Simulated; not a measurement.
# Lu2H4, PBE: a self-consistent calculation at fixed positions

Program: an electronic-structure code (development build), plane waves with its own PAW datasets. The cell is strained, with displaced atoms. It was generated, and needn't be a real material.

## Input

Lengths are in Å, energies in eV and positions fractional. Keys for the starting density, mixing and convergence are left out.

```yaml
crystal:
  lattice:
    - [-2.688667, 0.033944, 2.601572]
    - [2.588259, -0.038614, 2.501165]
    - [-0.072559, 4.912091, -0.00467]
  atoms:
    - { symbol: Lu, position: [0.037508, 0.058781, 0.032926] }
    - { symbol: Lu, position: [0.512297, 0.518093, 0.474219] }
    - { symbol: H, position: [0.982301, 0.580366, 0.270818] }
    - { symbol: H, position: [0.50765, 0.003748, 0.709276] }
    - { symbol: H, position: [0.035904, 0.535345, 0.720128] }
    - { symbol: H, position: [0.512472, 0.993764, 0.28016] }
kpoints:
  mp_grid: { grid: [5, 5, 4], shift: [0.5, 0.0, 0.0] }
magnetization:
  spin_polarized: false
scf:
  occupations: { method: gaussian, width: 0.1768 }
  lower_state_search: "off"
hamiltonian:
  pseudopotentials: { kind: paw }
  xc: pbe
basis:
  ecutwfc: 420
```

## Result

- Free energy: -29531.4506 eV per cell, -4921.9084 eV per atom (its zero depends on the PAW datasets)
- Energy extrapolated to zero smearing: -29531.4435 eV per cell
- Valence electrons: 54
- k-points at the start of the run: 51
- Spin: not polarised

Electrons near each atom are the smooth valence density's integral over a sphere (radii in Å: Lu 1.40, H 0.66). The spheres may overlap, only waves up to 11 Å⁻¹ are summed, and the values aren't ionic charges.

| Atom | Electrons |
|---|---|
| Lu 1 | 22.86 |
| Lu 2 | 23.04 |
| H 3 | 0.72 |
| H 4 | 0.67 |
| H 5 | 0.66 |
| H 6 | 0.72 |

Long-wave Fourier components of the smooth valence density, as its integral over the cell times exp(-iG·r), in electrons:

| h k l | d, Å | Re | Im |
|---|---|---|---|
| 0 0 1 | 4.911 | -0.89 | -7.78 |
| 1 0 0 | 3.739 | -0.57 | -3.00 |
| 0 1 0 | 3.597 | -1.08 | -4.08 |
| 1 0 1 | 3.001 | 33.0 | -5.90 |
| 1 0 -1 | 2.949 | 33.3 | -4.50 |
| 0 1 -1 | 2.932 | 32.6 | -7.34 |
| 0 1 1 | 2.873 | 30.8 | -8.42 |
| 1 -1 0 | 2.636 | 29.0 | 2.40 |
| 1 1 0 | 2.550 | 25.5 | -11.2 |
| 0 0 2 | 2.455 | 25.8 | -1.42 |
| 1 -1 1 | 2.351 | 0.37 | -3.99 |
| 1 -1 -1 | 2.296 | 0.02 | 6.66 |
| 1 1 -1 | 2.265 | 0.22 | -0.73 |
| 1 1 1 | 2.261 | -4.02 | -9.87 |

This state isn't known to be the ground state.
